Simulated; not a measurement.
# Ag2S4Fe2, r2SCAN: a self-consistent calculation at fixed positions

Program: an electronic-structure code (development build), plane waves with its own PAW datasets. The cell matches entry 1509337 of the Crystallography Open Database, at 1.008 times its volume per atom.

## Input

Lengths are in Å, energies in eV and positions fractional. Keys for the starting density, mixing and convergence are left out.

```yaml
crystal:
  lattice:
    - [-2.83704718, 2.83704718, 5.16282438]
    - [2.83704718, -2.83704718, 5.16282438]
    - [2.83704718, 2.83704718, -5.16282438]
  atoms:
    - { symbol: Ag, position: [0.0, 0.0, 0.0] }
    - { symbol: Ag, position: [0.75, 0.25, 0.5] }
    - { symbol: S, position: [0.375, 0.415, 0.54] }
    - { symbol: S, position: [0.585, 0.125, 0.96] }
    - { symbol: S, position: [0.875, 0.835, 0.46] }
    - { symbol: S, position: [0.165, 0.625, 0.04] }
    - { symbol: Fe, position: [0.5, 0.5, 0.0] }
    - { symbol: Fe, position: [0.25, 0.75, 0.5] }
kpoints:
  mp_grid: { grid: [4, 4, 5], shift: [0.0, 0.0, 0.0] }
magnetization:
  spin_polarized: true
scf:
  occupations: { method: cold, width: 0.0609 }
hamiltonian:
  pseudopotentials: { kind: paw }
  xc: r2scan
basis:
  ecutwfc: 500
```

## Result

- Free energy: -27806.4671 eV per cell, -3475.8084 eV per atom (its zero depends on the PAW datasets)
- Energy extrapolated to zero smearing: -27806.4671 eV per cell
- Valence electrons: 94
- k-points at the start of the run: 42 (the crystal's symmetry wasn't imposed)
- Spin: collinear
- Total spin moment of the cell: about 0.0 μB

Electrons near each atom are the smooth valence density's integral over a sphere (radii in Å: Ag 1.40, S 1.32, Fe 1.40). The spheres may overlap, only waves up to 11 Å⁻¹ are summed, and the values aren't ionic charges. The spin moments are the program's own, from other spheres that don't overlap.

| Atom | Electrons | Spin moment, μB |
|---|---|---|
| Ag 1 | 18.05 | 0.00 |
| Ag 2 | 18.05 | 0.00 |
| S 3 | 5.48 | 0.00 |
| S 4 | 5.48 | 0.00 |
| S 5 | 5.48 | 0.00 |
| S 6 | 5.48 | 0.00 |
| Fe 7 | 15.58 | -3.42 |
| Fe 8 | 15.58 | 3.42 |

Long-wave Fourier components of the smooth valence density, as its integral over the cell times exp(-iG·r), in electrons:

| h k l | d, Å | Re | Im |
|---|---|---|---|
| 0 1 0 | 4.973 | 0.79 | -0.79 |
| 0 1 -1 | 4.973 | 0.79 | 0.79 |
| 1 0 0 | 4.973 | 0.79 | 0.79 |
| 1 0 -1 | 4.973 | 0.79 | -0.79 |
| 0 2 -1 | 3.168 | 49.4 | -11.1 |
| 1 1 0 | 3.168 | 49.4 | 11.1 |
| 1 1 -2 | 3.168 | 49.4 | 11.1 |
| 2 0 -1 | 3.168 | 49.4 | -11.1 |
| 1 2 -2 | 2.943 | 2.26 | -2.26 |
| 1 2 -1 | 2.943 | 2.26 | 2.26 |
| 2 1 -2 | 2.943 | 2.26 | 2.26 |
| 2 1 -1 | 2.943 | 2.26 | -2.26 |
| 1 -1 1 | 2.837 | 37.3 | 0.00 |
| 1 -1 -1 | 2.837 | 37.3 | 0.00 |

This state isn't known to be the ground state.
